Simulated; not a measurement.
# Pd6B3, LDA with spin-orbit coupling: a self-consistent calculation at fixed positions

Program: an electronic-structure code (development build), plane waves with its own PAW datasets. The cell is a known structure type with other elements put in, at an estimated volume. It was generated, and needn't be a real material.

## Input

Lengths are in Å, energies in eV and positions fractional. Keys for the starting density, mixing and convergence are left out.

```yaml
crystal:
  lattice:
    - [3.03616, 5.258782, 0.0]
    - [-3.03616, 5.258782, 0.0]
    - [0.0, 0.0, 3.209093]
  atoms:
    - { symbol: Pd, position: [0.2636, 0.7364, 0.0] }
    - { symbol: Pd, position: [0.7364, 0.0, 0.0] }
    - { symbol: Pd, position: [0.0, 0.2636, 0.0] }
    - { symbol: Pd, position: [0.6062, 0.3938, 0.5] }
    - { symbol: Pd, position: [0.3938, 0.0, 0.5] }
    - { symbol: Pd, position: [0.0, 0.6062, 0.5] }
    - { symbol: B, position: [0.33333, 0.33334, 0.0] }
    - { symbol: B, position: [0.66667, 0.66666, 0.0] }
    - { symbol: B, position: [0.0, 0.0, 0.5] }
kpoints:
  mp_grid: { grid: [4, 4, 6], shift: [0.0, 0.0, 0.5] }
magnetization:
  noncollinear: true
  spin_orbit: true
scf:
  occupations: { method: methfessel_paxton, width: 0.0232 }
hamiltonian:
  pseudopotentials: { kind: paw_fr }
  xc: lda
basis:
  ecutwfc: 420
```

## Result

- Free energy: -41529.2085 eV per cell, -4614.3565 eV per atom (its zero depends on the PAW datasets)
- Energy extrapolated to zero smearing: -41529.2085 eV per cell
- Valence electrons: 117
- k-points at the start of the run: 12
- Spin: spinor wavefunctions, with every site's spin moment under 0.01 μB

Electrons near each atom are the smooth valence density's integral over a sphere (radii in Å: Pd 1.40, B 1.15). The spheres may overlap, only waves up to 11 Å⁻¹ are summed, and the values aren't ionic charges.

| Atom | Electrons |
|---|---|
| Pd 1 | 17.80 |
| Pd 2 | 17.80 |
| Pd 3 | 17.80 |
| Pd 4 | 17.58 |
| Pd 5 | 17.58 |
| Pd 6 | 17.58 |
| B 7 | 2.64 |
| B 8 | 2.64 |
| B 9 | 2.87 |

Long-wave Fourier components of the smooth valence density, as its integral over the cell times exp(-iG·r), in electrons:

| h k l | d, Å | Re | Im |
|---|---|---|---|
| 0 1 0 | 5.259 | 3.98 | 0.00 |
| 1 0 0 | 5.259 | 3.98 | 0.00 |
| 1 1 0 | 5.259 | 3.98 | 0.00 |
| 0 0 1 | 3.209 | 1.34 | 0.00 |
| 1 -1 0 | 3.036 | -25.3 | -0.58 |
| 1 2 0 | 3.036 | -25.3 | -0.58 |
| 2 1 0 | 3.036 | -25.3 | 0.58 |
| 0 1 1 | 2.739 | 12.8 | 0.00 |
| 0 1 -1 | 2.739 | 12.8 | 0.00 |
| 1 0 1 | 2.739 | 12.8 | 0.00 |
| 1 0 -1 | 2.739 | 12.8 | 0.00 |
| 1 1 1 | 2.739 | 12.8 | 0.00 |
| 1 1 -1 | 2.739 | 12.8 | 0.00 |
| 0 2 0 | 2.629 | 5.15 | 0.00 |

This state isn't known to be the ground state.
